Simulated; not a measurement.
# In2Ni3S2, PBE with spin-orbit coupling: a self-consistent calculation at fixed positions

Program: an electronic-structure code (development build), plane waves with its own PAW datasets. The cell is a known structure type with other elements put in, at an estimated volume. It was generated, and needn't be a real material.

## Input

Lengths are in Å, energies in eV and positions fractional. Keys for the starting density, mixing and convergence are left out.

```yaml
crystal:
  lattice:
    - [0.0, -3.01396262, 4.3290873]
    - [2.55290795, -1.60205787, -4.3290873]
    - [2.89674629, 1.60205787, 4.3290873]
  atoms:
    - { symbol: In, position: [0.0, 0.0, 0.0] }
    - { symbol: Ni, position: [0.0, 0.5, 0.5], spin: 2, spin_axis: [0.53155, 0.29397, 0.79438] }
    - { symbol: Ni, position: [0.5, 0.0, 0.5], spin: 2, spin_axis: [0.53155, 0.29397, 0.79438] }
    - { symbol: Ni, position: [0.0, 0.0, 0.5], spin: 2, spin_axis: [0.53155, 0.29397, 0.79438] }
    - { symbol: S, position: [0.721, 0.279, 0.837] }
    - { symbol: S, position: [0.279, 0.721, 0.163] }
    - { symbol: In, position: [0.5, 0.5, 0.5] }
kpoints:
  mp_grid: { grid: [4, 4, 4], shift: [0.0, 0.0, 0.0] }
magnetization:
  noncollinear: true
  spin_orbit: true
scf:
  occupations: { method: fermi_dirac, width: 0.1458 }
hamiltonian:
  pseudopotentials: { kind: paw_fr }
  xc: pbe
basis:
  ecutwfc: 420
```

## Result

- Free energy: -30526.6346 eV per cell, -4360.9478 eV per atom (its zero depends on the PAW datasets)
- Energy extrapolated to zero smearing: -30526.5306 eV per cell
- Valence electrons: 92
- k-points at the start of the run: 36
- Spin: spinor wavefunctions, with every site's spin moment under 0.01 μB

Electrons near each atom are the smooth valence density's integral over a sphere (radii in Å: In 1.40, Ni 1.38, S 1.32). The spheres may overlap, only waves up to 11 Å⁻¹ are summed, and the values aren't ionic charges.

| Atom | Electrons |
|---|---|
| In 1 | 11.43 |
| Ni 2 | 18.17 |
| Ni 3 | 18.17 |
| Ni 4 | 18.17 |
| S 5 | 5.61 |
| S 6 | 5.61 |
| In 7 | 11.58 |

Long-wave Fourier components of the smooth valence density, as its integral over the cell times exp(-iG·r), in electrons:

| h k l | d, Å | Re | Im |
|---|---|---|---|
| 0 0 1 | 4.519 | -43.0 | 0.00 |
| 1 0 0 | 4.329 | 14.1 | 0.00 |
| 0 1 0 | 4.329 | 14.1 | 0.00 |
| 1 -1 1 | 4.329 | 14.1 | 0.00 |
| 0 1 -1 | 3.788 | -3.64 | 0.00 |
| 1 0 1 | 3.788 | -3.64 | 0.00 |
| 1 -1 0 | 3.788 | -3.64 | 0.00 |
| 1 0 -1 | 2.722 | 3.98 | 0.00 |
| 0 1 1 | 2.722 | 3.98 | 0.00 |
| 1 -1 2 | 2.722 | 3.98 | 0.00 |
| 1 1 0 | 2.638 | 4.58 | 0.00 |
| 2 -1 1 | 2.638 | 4.58 | 0.00 |
| 1 -2 1 | 2.638 | 4.58 | 0.00 |
| 0 1 -2 | 2.332 | 9.31 | 0.00 |

This state isn't known to be the ground state.
